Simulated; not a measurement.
# PdSnHf, PBE with spin-orbit coupling: a self-consistent calculation at fixed positions

Program: an electronic-structure code (development build), plane waves with its own PAW datasets. The cell is a known structure type with other elements put in, at an estimated volume. It was generated, and needn't be a real material.

## Input

Lengths are in Å, energies in eV and positions fractional. Keys for the starting density, mixing and convergence are left out.

```yaml
crystal:
  lattice:
    - [0.0, 3.157203, 3.157203]
    - [3.157203, 0.0, 3.157203]
    - [3.157203, 3.157203, 0.0]
  atoms:
    - { symbol: Pd, position: [0.5, 0.5, 0.5] }
    - { symbol: Sn, position: [0.0, 0.0, 0.0] }
    - { symbol: Hf, position: [0.25, 0.25, 0.25] }
kpoints:
  mp_grid: { grid: [5, 5, 5], shift: [0.0, 0.0, 0.0] }
magnetization:
  noncollinear: true
  spin_orbit: true
scf:
  occupations: { method: cold, width: 0.0862 }
hamiltonian:
  pseudopotentials: { kind: paw_fr }
  xc: pbe
basis:
  ecutwfc: 420
```

## Result

- Free energy: -28741.2041 eV per cell, -9580.4014 eV per atom (its zero depends on the PAW datasets)
- Energy extrapolated to zero smearing: -28741.2032 eV per cell
- Valence electrons: 58
- k-points at the start of the run: 10
- Spin: spinor wavefunctions, with every site's spin moment under 0.01 μB

Electrons near each atom are the smooth valence density's integral over a sphere (radii in Å: Pd 1.40, Sn 1.40, Hf 1.40). The spheres may overlap, only waves up to 11 Å⁻¹ are summed, and the values aren't ionic charges.

| Atom | Electrons |
|---|---|
| Pd 1 | 17.38 |
| Sn 2 | 12.56 |
| Hf 3 | 24.21 |

Long-wave Fourier components of the smooth valence density, as its integral over the cell times exp(-iG·r), in electrons:

| h k l | d, Å | Re | Im |
|---|---|---|---|
| 0 0 1 | 3.646 | -3.79 | -19.4 |
| 0 1 0 | 3.646 | -3.79 | -19.4 |
| 1 0 0 | 3.646 | -3.79 | -19.4 |
| 1 1 1 | 3.646 | -3.79 | 19.4 |
| 0 1 1 | 3.157 | 2.66 | 0.00 |
| 1 0 1 | 3.157 | 2.66 | 0.00 |
| 1 1 0 | 3.157 | 2.66 | 0.00 |
| 0 1 -1 | 2.232 | 28.3 | 0.00 |
| 1 0 -1 | 2.232 | 28.3 | 0.00 |
| 1 1 2 | 2.232 | 28.3 | 0.00 |
| 1 2 1 | 2.232 | 28.3 | 0.00 |
| 1 -1 0 | 2.232 | 28.3 | 0.00 |
| 2 1 1 | 2.232 | 28.3 | 0.00 |
| 0 1 2 | 1.904 | -1.98 | 11.4 |

This state isn't known to be the ground state.
